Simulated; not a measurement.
# YbSe, r2SCAN with spin-orbit coupling: a self-consistent calculation at fixed positions

Program: an electronic-structure code (development build), plane waves with its own PAW datasets. The cell is a known structure type with other elements put in, at an estimated volume. It was generated, and needn't be a real material.

## Input

Lengths are in Å, energies in eV and positions fractional. Keys for the starting density, mixing and convergence are left out.

```yaml
crystal:
  lattice:
    - [0.0, 2.798202, 2.798202]
    - [2.798202, 0.0, 2.798202]
    - [2.798202, 2.798202, 0.0]
  atoms:
    - { symbol: Yb, position: [0.0, 0.0, 0.0] }
    - { symbol: Se, position: [0.5, 0.5, 0.5] }
kpoints:
  mp_grid: { grid: [6, 6, 6], shift: [0.0, 0.0, 0.0] }
magnetization:
  noncollinear: true
  spin_orbit: true
scf:
  occupations: { method: fermi_dirac, width: 0.0127 }
hamiltonian:
  pseudopotentials: { kind: paw_fr }
  xc: r2scan
basis:
  ecutwfc: 500
```

## Result

- Free energy: -19261.1491 eV per cell, -9630.5746 eV per atom (its zero depends on the PAW datasets)
- Energy extrapolated to zero smearing: -19261.1485 eV per cell
- Valence electrons: 40
- k-points at the start of the run: 16
- Spin: spinor wavefunctions, with every site's spin moment under 0.01 μB

Electrons near each atom are the smooth valence density's integral over a sphere (radii in Å: Yb 1.40, Se 1.40). The spheres may overlap, only waves up to 11 Å⁻¹ are summed, and the values aren't ionic charges.

| Atom | Electrons |
|---|---|
| Yb 1 | 22.15 |
| Se 2 | 15.31 |

Long-wave Fourier components of the smooth valence density, as its integral over the cell times exp(-iG·r), in electrons:

| h k l | d, Å | Re | Im |
|---|---|---|---|
| 0 1 0 | 3.231 | 5.69 | 0.00 |
| 1 0 0 | 3.231 | 5.69 | 0.00 |
| 0 0 1 | 3.231 | 5.69 | 0.00 |
| 1 1 1 | 3.231 | 5.69 | 0.00 |
| 0 1 1 | 2.798 | 26.2 | 0.00 |
| 1 0 1 | 2.798 | 26.2 | 0.00 |
| 1 1 0 | 2.798 | 26.2 | 0.00 |
| 0 1 -1 | 1.979 | 19.5 | 0.00 |
| 1 0 -1 | 1.979 | 19.5 | 0.00 |
| 1 1 2 | 1.979 | 19.5 | 0.00 |
| 1 2 1 | 1.979 | 19.5 | 0.00 |
| 1 -1 0 | 1.979 | 19.5 | 0.00 |
| 2 1 1 | 1.979 | 19.5 | 0.00 |
| 0 2 1 | 1.687 | 3.26 | 0.00 |

This state isn't known to be the ground state.
